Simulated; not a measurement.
# Y2Ru3Ge4, a composed functional: a self-consistent calculation at fixed positions

Program: an electronic-structure code (development build), plane waves with its own PAW datasets. The cell is a crystal's, with a point defect. It was generated, and needn't be a real material.

## Input

Lengths are in Å, energies in eV and positions fractional. Keys for the starting density, mixing and convergence are left out.

```yaml
crystal:
  lattice:
    - [-2.026047, 6.128207, 4.747781]
    - [4.210127, 0.014662, 0.048983]
    - [2.055371, 2.065694, -4.764769]
  atoms:
    - { symbol: "Y", position: [0.999422, 0.956632, 0.977066] }
    - { symbol: "Y", position: [0.516641, 0.041954, 0.518826] }
    - { symbol: Ru, position: [0.366201, 0.169653, 0.914348] }
    - { symbol: Ru, position: [0.148067, 0.723781, 0.642908] }
    - { symbol: Ru, position: [0.604058, 0.810065, 0.146141] }
    - { symbol: Ge, position: [0.164692, 0.357291, 0.423186] }
    - { symbol: Ge, position: [0.684442, 0.426467, 0.892558] }
    - { symbol: Ge, position: [0.335413, 0.634169, 0.049444] }
    - { symbol: Ge, position: [0.802273, 0.63571, 0.54774] }
kpoints:
  mp_grid: { grid: [3, 5, 4], shift: [0.0, 0.5, 0.0] }
magnetization:
  spin_polarized: false
scf:
  occupations: { method: gaussian, width: 0.1452 }
  lower_state_search: "off"
hamiltonian:
  pseudopotentials: { kind: paw }
  xc: { exchange: pbe, correlation: none }
basis:
  ecutwfc: 420
```

## Result

- Free energy: -42042.9843 eV per cell, -4671.4427 eV per atom (its zero depends on the PAW datasets)
- Energy extrapolated to zero smearing: -42042.9509 eV per cell
- Valence electrons: 126
- k-points at the start of the run: 31
- Spin: not polarised

Electrons near each atom are the smooth valence density's integral over a sphere (radii in Å: Y 1.40, Ru 1.40, Ge 1.40). The spheres may overlap, only waves up to 11 Å⁻¹ are summed, and the values aren't ionic charges.

| Atom | Electrons |
|---|---|
| Y 1 | 8.88 |
| Y 2 | 8.95 |
| Ru 3 | 15.77 |
| Ru 4 | 15.49 |
| Ru 5 | 15.78 |
| Ge 6 | 13.27 |
| Ge 7 | 13.40 |
| Ge 8 | 14.67 |
| Ge 9 | 13.46 |

Long-wave Fourier components of the smooth valence density, as its integral over the cell times exp(-iG·r), in electrons:

| h k l | d, Å | Re | Im |
|---|---|---|---|
| 1 0 0 | 7.521 | -13.6 | -10.9 |
| 0 0 1 | 5.044 | 9.79 | 10.5 |
| 1 0 -1 | 4.784 | -23.0 | -8.02 |
| 0 1 0 | 3.887 | -10.2 | 15.3 |
| 1 -1 -1 | 3.820 | -24.4 | 9.35 |
| 1 0 1 | 3.772 | -19.7 | 5.66 |
| 2 0 0 | 3.760 | -15.0 | -13.4 |
| 1 -1 0 | 3.680 | 1.92 | -7.56 |
| 0 1 1 | 3.671 | 10.6 | -5.28 |
| 2 0 -1 | 3.462 | 8.82 | 22.3 |
| 1 1 0 | 3.263 | -13.4 | 0.97 |
| 2 -1 -1 | 3.190 | 3.87 | -4.95 |
| 1 1 1 | 2.946 | 19.4 | 3.83 |
| 2 -1 0 | 2.925 | 22.1 | 5.81 |

This state isn't known to be the ground state.
